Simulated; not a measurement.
# Yb2V4, r2SCAN: a self-consistent calculation at fixed positions

Program: an electronic-structure code (development build), plane waves with its own PAW datasets. The cell is a known structure type with other elements put in, at an estimated volume. It was generated, and needn't be a real material.

## Input

Lengths are in Å, energies in eV and positions fractional. Keys for the starting density, mixing and convergence are left out.

```yaml
crystal:
  lattice:
    - [2.142193, 3.710386, 0.0]
    - [-2.142193, 3.710386, 0.0]
    - [0.0, 0.0, 6.924854]
  atoms:
    - { symbol: Yb, position: [0.0, 0.0, 0.25] }
    - { symbol: Yb, position: [0.0, 0.0, 0.75] }
    - { symbol: V, position: [0.3333, 0.3334, 0.04106] }
    - { symbol: V, position: [0.6666, 0.6667, 0.54106] }
    - { symbol: V, position: [0.3333, 0.3334, 0.45894] }
    - { symbol: V, position: [0.6667, 0.6667, 0.95894] }
kpoints:
  mp_grid: { grid: [5, 5, 3], shift: [0.0, 0.0, 0.0] }
magnetization:
  spin_polarized: false
scf:
  occupations: { method: fermi_dirac, width: 0.0914 }
  lower_state_search: standard
hamiltonian:
  pseudopotentials: { kind: paw }
  xc: r2scan
basis:
  ecutwfc: 500
```

## Result

- Free energy: -39275.0930 eV per cell, -6545.8488 eV per atom (its zero depends on the PAW datasets)
- Energy extrapolated to zero smearing: -39274.8798 eV per cell
- Valence electrons: 100
- k-points at the start of the run: 24
- Spin: not polarised

Electrons near each atom are the smooth valence density's integral over a sphere (radii in Å: Yb 1.40, V 1.40). The spheres may overlap, only waves up to 11 Å⁻¹ are summed, and the values aren't ionic charges.

| Atom | Electrons |
|---|---|
| Yb 1 | 22.26 |
| Yb 2 | 22.26 |
| V 3 | 12.27 |
| V 4 | 12.27 |
| V 5 | 12.27 |
| V 6 | 12.27 |

Long-wave Fourier components of the smooth valence density, as its integral over the cell times exp(-iG·r), in electrons:

| h k l | d, Å | Re | Im |
|---|---|---|---|
| 0 1 0 | 3.710 | 17.6 | 0.01 |
| 1 1 0 | 3.710 | 17.6 | 0.00 |
| 1 0 0 | 3.710 | 17.6 | 0.00 |
| 0 0 2 | 3.462 | -3.62 | 0.00 |
| 0 1 1 | 3.271 | -7.85 | 0.00 |
| 0 1 -1 | 3.271 | 7.85 | 0.00 |
| 1 1 1 | 3.271 | 7.84 | 0.00 |
| 1 1 -1 | 3.271 | -7.85 | 0.00 |
| 1 0 1 | 3.271 | -7.84 | 0.00 |
| 1 0 -1 | 3.271 | 7.85 | 0.00 |
| 0 1 2 | 2.531 | -41.8 | 0.00 |
| 0 1 -2 | 2.531 | -41.8 | 0.00 |
| 1 0 2 | 2.531 | -41.8 | 0.00 |
| 1 0 -2 | 2.531 | -41.8 | 0.00 |

This state isn't known to be the ground state.
